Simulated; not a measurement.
# COSnNH7, r2SCAN: a self-consistent calculation at fixed positions

Program: an electronic-structure code (development build), plane waves with its own PAW datasets. The system is an isolated atom, molecule or cluster in a periodic box.

## Input

Lengths are in Å, energies in eV and positions fractional. Keys for the starting density, mixing and convergence are left out.

```yaml
crystal:
  lattice:
    - [11.965085, 0.0, 0.0]
    - [0.0, 13.070848, 0.0]
    - [0.0, 0.0, 11.815349]
  atoms:
    - { symbol: C, position: [0.544540261, 0.58934691, 0.409878363] }
    - { symbol: O, position: [0.53842934, 0.552166009, 0.524112569] }
    - { symbol: Sn, position: [0.560152982, 0.402269765, 0.522733269] }
    - { symbol: "N", position: [0.401990486, 0.328512697, 0.530176369] }
    - { symbol: H, position: [0.475674533, 0.559321093, 0.36342046] }
    - { symbol: H, position: [0.535998018, 0.671487303, 0.412324515] }
    - { symbol: H, position: [0.6242637, 0.576035796, 0.371383546] }
    - { symbol: H, position: [0.62645762, 0.36347168, 0.400245342] }
    - { symbol: H, position: [0.641127559, 0.364126435, 0.63657954] }
    - { symbol: H, position: [0.362613058, 0.348636792, 0.44868336] }
    - { symbol: H, position: [0.358872441, 0.368298955, 0.590277145] }
kpoints:
  mp_grid: { grid: [1, 1, 1], shift: [0.0, 0.0, 0.0] }
magnetization:
  spin_polarized: false
scf:
  occupations: { method: fixed }
  lower_state_search: "off"
hamiltonian:
  pseudopotentials: { kind: paw }
  xc: r2scan
basis:
  ecutwfc: 500
```

## Result

- Free energy: -7354.1685 eV per cell, -668.5608 eV per atom (its zero depends on the PAW datasets)
- Valence electrons: 36
- k-points at the start of the run: 1
- Spin: not polarised

Electrons near each atom are the smooth valence density's integral over a sphere (radii in Å: C 1.06, O 0.95, Sn 1.40, N 1.02, H 0.66). The spheres may overlap, only waves up to 11 Å⁻¹ are summed, and the values aren't ionic charges.

| Atom | Electrons |
|---|---|
| C 1 | 4.79 |
| O 2 | 5.84 |
| Sn 3 | 12.57 |
| N 4 | 5.15 |
| H 5 | 0.93 |
| H 6 | 0.90 |
| H 7 | 0.92 |
| H 8 | 0.66 |
| H 9 | 0.65 |
| H 10 | 0.82 |
| H 11 | 0.96 |

Long-wave Fourier components of the smooth valence density, as its integral over the cell times exp(-iG·r), in electrons:

| h k l | d, Å | Re | Im |
|---|---|---|---|
| 0 1 0 | 13.071 | -26.9 | -9.41 |
| 1 0 0 | 11.965 | -31.0 | 5.31 |
| 0 0 1 | 11.815 | -32.4 | 0.21 |
| 1 1 0 | 8.826 | 22.3 | 1.61 |
| 1 -1 0 | 8.826 | 24.7 | -12.5 |
| 0 1 1 | 8.765 | 28.1 | 9.21 |
| 0 1 -1 | 8.765 | 20.4 | 8.96 |
| 1 0 1 | 8.407 | 28.8 | -4.42 |
| 1 0 -1 | 8.407 | 27.4 | -4.47 |
| 1 1 1 | 7.071 | -23.7 | -2.03 |
| 1 1 -1 | 7.071 | -16.5 | -2.38 |
| 1 -1 1 | 7.071 | -19.6 | 11.1 |
| 1 -1 -1 | 7.071 | -25.4 | 12.3 |
| 0 2 0 | 6.535 | 7.46 | 9.79 |

This state isn't known to be the ground state.
